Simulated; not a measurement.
# F9Rh3, PBE: a self-consistent calculation at fixed positions

Program: an electronic-structure code (development build), plane waves with its own PAW datasets. The cell is a crystal's, with a point defect. It was generated, and needn't be a real material.

## Input

Lengths are in Å, energies in eV and positions fractional. Keys for the starting density, mixing and convergence are left out.

```yaml
crystal:
  lattice:
    - [2.466936, 4.323116, 0.028369]
    - [-2.404842, 4.287266, 0.012548]
    - [0.022077, 0.032966, 6.933279]
  atoms:
    - { symbol: F, position: [0.9926, 0.037338, 0.995782] }
    - { symbol: Rh, position: [0.345406, 0.316752, 0.661314] }
    - { symbol: Rh, position: [0.6909, 0.647288, 0.324255] }
    - { symbol: F, position: [0.669323, 0.990422, 0.510298] }
    - { symbol: F, position: [0.33446, 0.671418, 0.507397] }
    - { symbol: F, position: [0.026805, 0.312975, 0.493994] }
    - { symbol: F, position: [0.154792, 0.678133, 0.149832] }
    - { symbol: Rh, position: [0.143782, 0.18272, 0.177541] }
    - { symbol: F, position: [0.68174, 0.149008, 0.145879] }
    - { symbol: F, position: [0.818185, 0.315877, 0.859192] }
    - { symbol: F, position: [0.349222, 0.827087, 0.818462] }
    - { symbol: F, position: [0.848371, 0.830357, 0.855872] }
kpoints:
  mp_grid: { grid: [4, 4, 3], shift: [0.5, 0.0, 0.0] }
magnetization:
  spin_polarized: false
scf:
  occupations: { method: fermi_dirac }
  lower_state_search: "off"
hamiltonian:
  pseudopotentials: { kind: paw }
  xc: pbe
basis:
  ecutwfc: 420
```

## Result

- Free energy: -26458.1566 eV per cell, -2204.8464 eV per atom (its zero depends on the PAW datasets)
- Energy extrapolated to zero smearing: -26457.9592 eV per cell
- Valence electrons: 114
- k-points at the start of the run: 24
- Spin: not polarised

Electrons near each atom are the smooth valence density's integral over a sphere (radii in Å: F 0.96, Rh 1.40). The spheres may overlap, only waves up to 11 Å⁻¹ are summed, and the values aren't ionic charges.

| Atom | Electrons |
|---|---|
| F 1 | 6.75 |
| Rh 2 | 15.97 |
| Rh 3 | 15.97 |
| F 4 | 6.69 |
| F 5 | 6.63 |
| F 6 | 6.70 |
| F 7 | 6.57 |
| Rh 8 | 16.21 |
| F 9 | 6.61 |
| F 10 | 6.59 |
| F 11 | 6.53 |
| F 12 | 6.55 |

Long-wave Fourier components of the smooth valence density, as the integral over the cell of the density times exp(-iG·r), in electrons:

| h k l | d, Å | Re | Im |
|---|---|---|---|
| 0 0 1 | 6.933 | -2.41 | -7.91 |
| 1 1 0 | 4.305 | -4.12 | -6.79 |
| 1 0 0 | 4.266 | 5.31 | -3.37 |
| 0 1 0 | 4.214 | 3.23 | -8.50 |
| 1 1 1 | 3.673 | -0.71 | 2.49 |
| 1 0 1 | 3.650 | 23.7 | -6.30 |
| 1 1 -1 | 3.642 | 30.7 | -6.25 |
| 1 0 -1 | 3.617 | 10.5 | 10.2 |
| 0 1 -1 | 3.602 | 11.3 | -3.19 |
| 0 1 1 | 3.599 | 17.8 | -1.79 |
| 0 0 2 | 3.466 | -6.23 | -6.36 |
| 1 1 2 | 2.712 | 28.7 | 7.62 |
| 1 0 2 | 2.704 | -19.1 | 3.49 |
| 1 1 -2 | 2.688 | -9.93 | 3.71 |

This state isn't known to be the ground state.
